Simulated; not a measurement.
# CoSe4SnCu2, r2SCAN: a self-consistent calculation at fixed positions

Program: an electronic-structure code (development build), plane waves with its own PAW datasets. The cell matches entry 1533615 of the Crystallography Open Database, at 1.036 times its volume per atom.

## Input

Lengths are in Å, energies in eV and positions fractional. Keys for the starting density, mixing and convergence are left out.

```yaml
crystal:
  lattice:
    - [0.0, 5.734971, 0.0]
    - [5.734971, 0.0, 0.0]
    - [2.867486, 2.867486, -5.724549]
  atoms:
    - { symbol: Co, position: [0.0, 0.0, 0.0] }
    - { symbol: Se, position: [0.3702, 0.3702, 0.7384] }
    - { symbol: Se, position: [0.6298, 0.1086, 0.2616] }
    - { symbol: Se, position: [0.8914, 0.8914, 0.7384] }
    - { symbol: Se, position: [0.1086, 0.6298, 0.2616] }
    - { symbol: Sn, position: [0.5, 0.5, 0.0] }
    - { symbol: Cu, position: [0.75, 0.25, 0.5] }
    - { symbol: Cu, position: [0.25, 0.75, 0.5] }
kpoints:
  mp_grid: { grid: [4, 4, 3], shift: [0.0, 0.0, 0.5] }
magnetization:
  spin_polarized: false
scf:
  occupations: { method: fermi_dirac }
  lower_state_search: "off"
hamiltonian:
  pseudopotentials: { kind: paw }
  xc: r2scan
basis:
  ecutwfc: 500
```

## Result

- Free energy: -46346.4562 eV per cell, -5793.3070 eV per atom (its zero depends on the PAW datasets)
- Energy extrapolated to zero smearing: -46346.3256 eV per cell
- Valence electrons: 133
- k-points at the start of the run: 17
- Spin: not polarised

Electrons near each atom are the smooth valence density's integral over a sphere (radii in Å: Co 1.39, Se 1.40, Sn 1.40, Cu 1.40). The spheres may overlap, only waves up to 11 Å⁻¹ are summed, and the values aren't ionic charges.

| Atom | Electrons |
|---|---|
| Co 1 | 16.39 |
| Se 2 | 15.09 |
| Se 3 | 15.09 |
| Se 4 | 15.09 |
| Se 5 | 15.09 |
| Sn 6 | 12.25 |
| Cu 7 | 18.50 |
| Cu 8 | 18.50 |

Long-wave Fourier components of the smooth valence density, as its integral over the cell times exp(-iG·r), in electrons:

| h k l | d, Å | Re | Im |
|---|---|---|---|
| 0 0 1 | 5.724 | -12.0 | 0.00 |
| 0 1 0 | 5.128 | 6.50 | 0.00 |
| 0 1 1 | 5.128 | 6.50 | 0.00 |
| 1 0 0 | 5.128 | 6.50 | 0.00 |
| 1 0 1 | 5.128 | 6.50 | 0.00 |
| 1 -1 0 | 4.055 | -8.17 | 0.00 |
| 1 1 1 | 4.055 | -8.17 | 0.00 |
| 1 1 0 | 3.309 | 52.2 | 45.9 |
| 1 -1 1 | 3.309 | 52.2 | 45.9 |
| 1 -1 -1 | 3.309 | 52.2 | -45.9 |
| 1 1 2 | 3.309 | 52.2 | -45.9 |
| 0 1 2 | 3.177 | 2.16 | 0.00 |
| 0 1 -1 | 3.177 | 2.16 | 0.00 |
| 1 0 2 | 3.177 | 2.16 | 0.00 |

This state isn't known to be the ground state.
